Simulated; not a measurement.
# C2Cl6F6B2, PBE: a self-consistent calculation at fixed positions

Program: an electronic-structure code (development build), plane waves with its own PAW datasets. The cell is a known structure type with other elements put in, at an estimated volume. It was generated, and needn't be a real material.

## Input

Lengths are in Å, energies in eV and positions fractional. Keys for the starting density, mixing and convergence are left out.

```yaml
crystal:
  lattice:
    - [5.703206, 4.595773, 0.0]
    - [5.703206, -4.595773, 0.0]
    - [0.289471, 0.0, -6.093066]
  atoms:
    - { symbol: C, position: [0.3542, 0.3542, 0.2408] }
    - { symbol: C, position: [0.6458, 0.6458, 0.7592] }
    - { symbol: Cl, position: [0.3005, 0.9488, 0.19383] }
    - { symbol: Cl, position: [0.0512, 0.6995, 0.80617] }
    - { symbol: Cl, position: [0.6995, 0.0512, 0.80617] }
    - { symbol: Cl, position: [0.9488, 0.3005, 0.19383] }
    - { symbol: F, position: [0.37036, 0.37036, 0.0265] }
    - { symbol: F, position: [0.62964, 0.62964, 0.9735] }
    - { symbol: Cl, position: [0.17275, 0.17275, 0.6389] }
    - { symbol: Cl, position: [0.82725, 0.82725, 0.3611] }
    - { symbol: B, position: [0.19175, 0.19175, 0.31805] }
    - { symbol: B, position: [0.80825, 0.80825, 0.68195] }
    - { symbol: F, position: [0.52016, 0.29056, 0.3157] }
    - { symbol: F, position: [0.70944, 0.47984, 0.6843] }
    - { symbol: F, position: [0.47984, 0.70944, 0.6843] }
    - { symbol: F, position: [0.29056, 0.52016, 0.3157] }
kpoints:
  mp_grid: { grid: [3, 3, 3], shift: [0.0, 0.0, 0.5] }
magnetization:
  spin_polarized: false
scf:
  occupations: { method: fermi_dirac }
  lower_state_search: "off"
hamiltonian:
  pseudopotentials: { kind: paw }
  xc: pbe
basis:
  ecutwfc: 420
```

## Result

- Free energy: -12140.0321 eV per cell, -758.7520 eV per atom (its zero depends on the PAW datasets)
- Energy extrapolated to zero smearing: -12139.8546 eV per cell
- Valence electrons: 98
- k-points at the start of the run: 10
- Spin: not polarised

Electrons near each atom are the smooth valence density's integral over a sphere (radii in Å: C 1.06, Cl 1.28, F 0.96, B 1.15). The spheres may overlap, only waves up to 11 Å⁻¹ are summed, and the values aren't ionic charges.

| Atom | Electrons |
|---|---|
| C 1 | 5.97 |
| C 2 | 5.97 |
| Cl 3 | 6.14 |
| Cl 4 | 6.14 |
| Cl 5 | 6.14 |
| Cl 6 | 6.14 |
| F 7 | 6.89 |
| F 8 | 6.89 |
| Cl 9 | 6.13 |
| Cl 10 | 6.13 |
| B 11 | 2.83 |
| B 12 | 2.83 |
| F 13 | 6.90 |
| F 14 | 6.90 |
| F 15 | 6.90 |
| F 16 | 6.90 |

Long-wave Fourier components of the smooth valence density, as its integral over the cell times exp(-iG·r), in electrons:

| h k l | d, Å | Re | Im |
|---|---|---|---|
| 0 1 0 | 7.154 | -14.5 | 0.00 |
| 1 0 0 | 7.154 | -14.5 | 0.00 |
| 0 0 1 | 6.093 | 1.33 | 0.00 |
| 1 1 0 | 5.697 | -2.55 | 0.00 |
| 0 1 1 | 4.708 | -22.1 | 0.00 |
| 1 0 1 | 4.708 | -22.1 | 0.00 |
| 1 -1 0 | 4.596 | 23.2 | 0.00 |
| 0 1 -1 | 4.572 | 14.3 | 0.00 |
| 1 0 -1 | 4.572 | 14.3 | 0.00 |
| 1 1 1 | 4.263 | 13.8 | 0.00 |
| 1 1 -1 | 4.066 | -13.5 | 0.00 |
| 1 -1 1 | 3.669 | 0.20 | 0.00 |
| 1 -1 -1 | 3.669 | 0.20 | 0.00 |
| 0 2 0 | 3.577 | -7.90 | 0.00 |

This state isn't known to be the ground state.
